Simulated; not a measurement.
# LiAl3Rh, a composed functional: a self-consistent calculation at fixed positions

Program: an electronic-structure code (development build), plane waves with its own PAW datasets. The system is an isolated atom, molecule or cluster in a periodic box.

## Input

Lengths are in Å, energies in eV and positions fractional. Keys for the starting density, mixing and convergence are left out.

```yaml
crystal:
  lattice:
    - [11.321651, 0.0, 0.0]
    - [0.0, 11.543333, 0.0]
    - [0.0, 0.0, 10.724196]
  atoms:
    - { symbol: Li, position: [0.558836611, 0.5720467, 0.423215216] }
    - { symbol: Al, position: [0.379373381, 0.464332663, 0.400508633] }
    - { symbol: Rh, position: [0.474642373, 0.424009049, 0.599491367], spin: 1 }
    - { symbol: Al, position: [0.620626619, 0.372087758, 0.431874869] }
    - { symbol: Al, position: [0.422760182, 0.627912242, 0.585260103] }
kpoints:
  mp_grid: { grid: [1, 1, 1], shift: [0.0, 0.0, 0.0] }
magnetization:
  spin_polarized: true
scf:
  occupations: { method: gaussian, width: 0.1446 }
hamiltonian:
  pseudopotentials: { kind: paw }
  xc: { exchange: rpbe, correlation: lda }
basis:
  ecutwfc: 420
```

## Result

- Free energy: -8326.4352 eV per cell, -1665.2870 eV per atom (its zero depends on the PAW datasets)
- Energy extrapolated to zero smearing: -8326.4073 eV per cell
- Valence electrons: 29
- k-points at the start of the run: 1
- Spin: collinear
- Total spin moment of the cell: about 1.0 μB

Electrons near each atom are the smooth valence density's integral over a sphere (radii in Å: Li 1.40, Al 1.40, Rh 1.40). The spheres may overlap, only waves up to 11 Å⁻¹ are summed, and the values aren't ionic charges. The spin moments are the program's own, from other spheres that don't overlap.

| Atom | Electrons | Spin moment, μB |
|---|---|---|
| Li 1 | 2.81 | 0.05 |
| Al 2 | 1.93 | 0.04 |
| Rh 3 | 16.21 | 0.18 |
| Al 4 | 1.81 | 0.06 |
| Al 5 | 1.89 | 0.04 |

Long-wave Fourier components of the smooth valence density, as its integral over the cell times exp(-iG·r), in electrons:

| h k l | d, Å | Re | Im |
|---|---|---|---|
| 0 1 0 | 11.543 | -23.5 | -7.01 |
| 1 0 0 | 11.322 | -25.0 | -2.94 |
| 0 0 1 | 10.724 | -22.5 | 7.02 |
| 1 1 0 | 8.083 | 20.6 | 8.85 |
| 1 -1 0 | 8.083 | 20.4 | -3.62 |
| 0 1 1 | 7.857 | 21.1 | -0.51 |
| 0 1 -1 | 7.857 | 15.3 | 11.4 |
| 1 0 1 | 7.786 | 21.7 | -5.30 |
| 1 0 -1 | 7.786 | 17.4 | 9.42 |
| 1 1 1 | 6.455 | -20.8 | -0.94 |
| 1 1 -1 | 6.455 | -11.4 | -12.4 |
| 1 -1 1 | 6.455 | -14.4 | 9.67 |
| 1 -1 -1 | 6.455 | -17.7 | -3.68 |
| 0 2 0 | 5.772 | 11.9 | 11.2 |

This state isn't known to be the ground state.
